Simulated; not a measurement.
# CuS2, a composed functional: a self-consistent calculation at fixed positions

Program: an electronic-structure code (development build), plane waves with its own PAW datasets. The cell is a known structure type with other elements put in, at an estimated volume. It was generated, and needn't be a real material.

## Input

Lengths are in Å, energies in eV and positions fractional. Keys for the starting density, mixing and convergence are left out.

```yaml
crystal:
  lattice:
    - [3.3341665, 0.0, 0.0]
    - [-1.66708325, 2.88747388, 0.0]
    - [0.0, 0.0, 5.77692587]
  atoms:
    - { symbol: Cu, position: [0.0, 0.0, 0.0] }
    - { symbol: S, position: [0.3333, 0.6667, 0.25] }
    - { symbol: S, position: [0.6667, 0.3333, 0.75] }
kpoints:
  mp_grid: { grid: [6, 6, 3], shift: [0.0, 0.0, 0.5] }
magnetization:
  spin_polarized: false
scf:
  occupations: { method: fermi_dirac }
  lower_state_search: "off"
hamiltonian:
  pseudopotentials: { kind: paw }
  xc:
    exchange: { pbe: { weight: 1.0, kappa: 0.886, mu: 0.2672 } }
    correlation: pbesol
basis:
  ecutwfc: 420
```

## Result

- Free energy: -8479.6018 eV per cell, -2826.5339 eV per atom (its zero depends on the PAW datasets)
- Energy extrapolated to zero smearing: -8479.5398 eV per cell
- Valence electrons: 31
- k-points at the start of the run: 34
- Spin: not polarised

Electrons near each atom are the smooth valence density's integral over a sphere (radii in Å: Cu 1.40, S 1.32). The spheres may overlap, only waves up to 11 Å⁻¹ are summed, and the values aren't ionic charges.

| Atom | Electrons |
|---|---|
| Cu 1 | 18.73 |
| S 2 | 5.13 |
| S 3 | 5.13 |

Long-wave Fourier components of the smooth valence density, as the integral over the cell of the density times exp(-iG·r), in electrons:

| h k l | d, Å | Re | Im |
|---|---|---|---|
| 0 0 1 | 5.777 | 17.4 | 0.00 |
| 0 0 2 | 2.889 | 9.45 | 0.00 |
| 0 1 0 | 2.888 | 11.8 | 0.00 |
| 1 0 0 | 2.888 | 11.8 | 0.00 |
| 1 -1 0 | 2.888 | 11.8 | 0.00 |
| 0 1 1 | 2.583 | 16.7 | 0.00 |
| 0 1 -1 | 2.583 | 10.1 | 0.00 |
| 1 0 1 | 2.583 | 10.1 | 0.00 |
| 1 0 -1 | 2.583 | 16.7 | 0.00 |
| 1 -1 1 | 2.583 | 16.7 | 0.00 |
| 1 -1 -1 | 2.583 | 10.1 | 0.00 |
| 0 1 2 | 2.042 | 12.4 | 0.00 |
| 0 1 -2 | 2.042 | 12.3 | 0.00 |
| 1 0 2 | 2.042 | 12.3 | 0.00 |

This state isn't known to be the ground state.
